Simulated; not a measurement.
# Tb2Al4Si4, PBE: a self-consistent calculation at fixed positions

Program: an electronic-structure code (development build), plane waves with its own PAW datasets. The cell matches entry 1521449 of the Crystallography Open Database, at 1.017 times its volume per atom.

## Input

Lengths are in Å, energies in eV and positions fractional. Keys for the starting density, mixing and convergence are left out.

```yaml
crystal:
  lattice:
    - [2.10353612, 3.64343114, 0.0]
    - [-2.10353612, 3.64343114, 6.63237296]
    - [4.20707223, 0.0, 6.63237296]
  atoms:
    - { symbol: Tb, position: [0.0, 0.0, 0.0] }
    - { symbol: Tb, position: [0.5, 0.5, 0.5] }
    - { symbol: Al, position: [0.1779, 0.4888, 0.1554] }
    - { symbol: Al, position: [0.6779, 0.9888, 0.6554] }
    - { symbol: Al, position: [0.3221, 0.0112, 0.3446] }
    - { symbol: Al, position: [0.8221, 0.5112, 0.8446] }
    - { symbol: Si, position: [0.3699, 0.2968, 0.9634] }
    - { symbol: Si, position: [0.8699, 0.7968, 0.4634] }
    - { symbol: Si, position: [0.1301, 0.2032, 0.5366] }
    - { symbol: Si, position: [0.6301, 0.7032, 0.0366] }
kpoints:
  mp_grid: { grid: [5, 3, 3], shift: [0.0, 0.5, 0.5] }
magnetization:
  spin_polarized: true
scf:
  occupations: { method: fermi_dirac }
hamiltonian:
  pseudopotentials: { kind: paw }
  xc: pbe
basis:
  ecutwfc: 420
```

## Result

- Free energy: -24584.7693 eV per cell, -2458.4769 eV per atom (its zero depends on the PAW datasets)
- Energy extrapolated to zero smearing: -24584.5463 eV per cell
- Valence electrons: 66
- k-points at the start of the run: 23 (the crystal's symmetry wasn't imposed)
- Spin: collinear
- Total spin moment of the cell: about 0.0 μB

Electrons near each atom are the smooth valence density's integral over a sphere (radii in Å: Tb 1.40, Al 1.40, Si 1.40). The spheres may overlap, only waves up to 11 Å⁻¹ are summed, and the values aren't ionic charges. The spin moments are the program's own, from other spheres that don't overlap.

| Atom | Electrons | Spin moment, μB |
|---|---|---|
| Tb 1 | 16.79 | -5.77 |
| Tb 2 | 16.79 | 5.77 |
| Al 3 | 2.17 | 0.00 |
| Al 4 | 2.17 | 0.00 |
| Al 5 | 2.17 | 0.00 |
| Al 6 | 2.17 | 0.00 |
| Si 7 | 3.52 | 0.00 |
| Si 8 | 3.52 | 0.00 |
| Si 9 | 3.52 | 0.00 |
| Si 10 | 3.52 | 0.00 |

Long-wave Fourier components of the smooth valence density, as its integral over the cell times exp(-iG·r), in electrons:

| h k l | d, Å | Re | Im |
|---|---|---|---|
| 0 1 1 | 6.632 | 27.4 | 0.00 |
| 1 0 1 | 3.643 | 20.9 | 0.00 |
| 0 1 -1 | 3.643 | 20.9 | 0.00 |
| 1 1 0 | 3.643 | 20.9 | 0.00 |
| 0 2 2 | 3.316 | 18.4 | 0.00 |
| 1 -1 0 | 3.193 | 27.9 | 0.00 |
| 0 2 0 | 3.193 | 22.2 | 0.00 |
| 1 1 2 | 3.193 | 22.2 | 0.00 |
| 0 0 2 | 3.193 | 27.9 | 0.00 |
| 1 0 -1 | 3.193 | 22.2 | 0.00 |
| 1 2 1 | 3.193 | 27.9 | 0.00 |
| 1 -2 -1 | 2.452 | 20.3 | 0.00 |
| 0 3 1 | 2.452 | 20.3 | 0.00 |
| 1 2 3 | 2.452 | 20.3 | 0.00 |

This state isn't known to be the ground state. An open f shell has many self-consistent states, and a run often ends in a higher one.
